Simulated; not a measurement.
# Zr, r2SCAN: a self-consistent calculation at fixed positions

Program: an electronic-structure code (development build), plane waves with its own PAW datasets. The cell matches entry 1534901 of the Crystallography Open Database, at 1.047 times its volume per atom.

## Input

Lengths are in Å, energies in eV and positions fractional. Keys for the starting density, mixing and convergence are left out.

```yaml
crystal:
  lattice:
    - [0.0, 2.290108, 2.290108]
    - [2.290108, 0.0, 2.290108]
    - [2.290108, 2.290108, 0.0]
  atoms:
    - { symbol: Zr, position: [0.0, 0.0, 0.0] }
kpoints:
  mp_grid: { grid: [7, 7, 7], shift: [0.0, 0.0, 0.0] }
magnetization:
  spin_polarized: false
scf:
  occupations: { method: methfessel_paxton, width: 0.1975 }
  lower_state_search: "off"
hamiltonian:
  pseudopotentials: { kind: paw }
  xc: r2scan
basis:
  ecutwfc: 500
```

## Result

- Free energy: -4194.9486 eV per cell, -4194.9486 eV per atom (its zero depends on the PAW datasets)
- Energy extrapolated to zero smearing: -4194.9462 eV per cell
- Valence electrons: 12
- k-points at the start of the run: 20
- Spin: not polarised

Electrons near each atom are the smooth valence density's integral over a sphere (radii in Å: Zr 1.40). The spheres may overlap, only waves up to 11 Å⁻¹ are summed, and the values aren't ionic charges.

| Atom | Electrons |
|---|---|
| Zr 1 | 9.98 |

Long-wave Fourier components of the smooth valence density, as its integral over the cell times exp(-iG·r), in electrons:

| h k l | d, Å | Re | Im |
|---|---|---|---|
| 0 0 1 | 2.644 | 4.96 | 0.00 |
| 0 1 0 | 2.644 | 4.96 | 0.00 |
| 1 0 0 | 2.644 | 4.96 | 0.00 |
| 1 1 1 | 2.644 | 4.96 | 0.00 |
| 0 1 1 | 2.290 | 4.04 | 0.00 |
| 1 0 1 | 2.290 | 4.04 | 0.00 |
| 1 1 0 | 2.290 | 4.04 | 0.00 |
| 0 1 -1 | 1.619 | 1.93 | 0.00 |
| 1 0 -1 | 1.619 | 1.93 | 0.00 |
| 1 1 2 | 1.619 | 1.93 | 0.00 |
| 1 2 1 | 1.619 | 1.93 | 0.00 |
| 1 -1 0 | 1.619 | 1.93 | 0.00 |
| 2 1 1 | 1.619 | 1.93 | 0.00 |
| 0 1 2 | 1.381 | 0.96 | 0.00 |

This state isn't known to be the ground state.
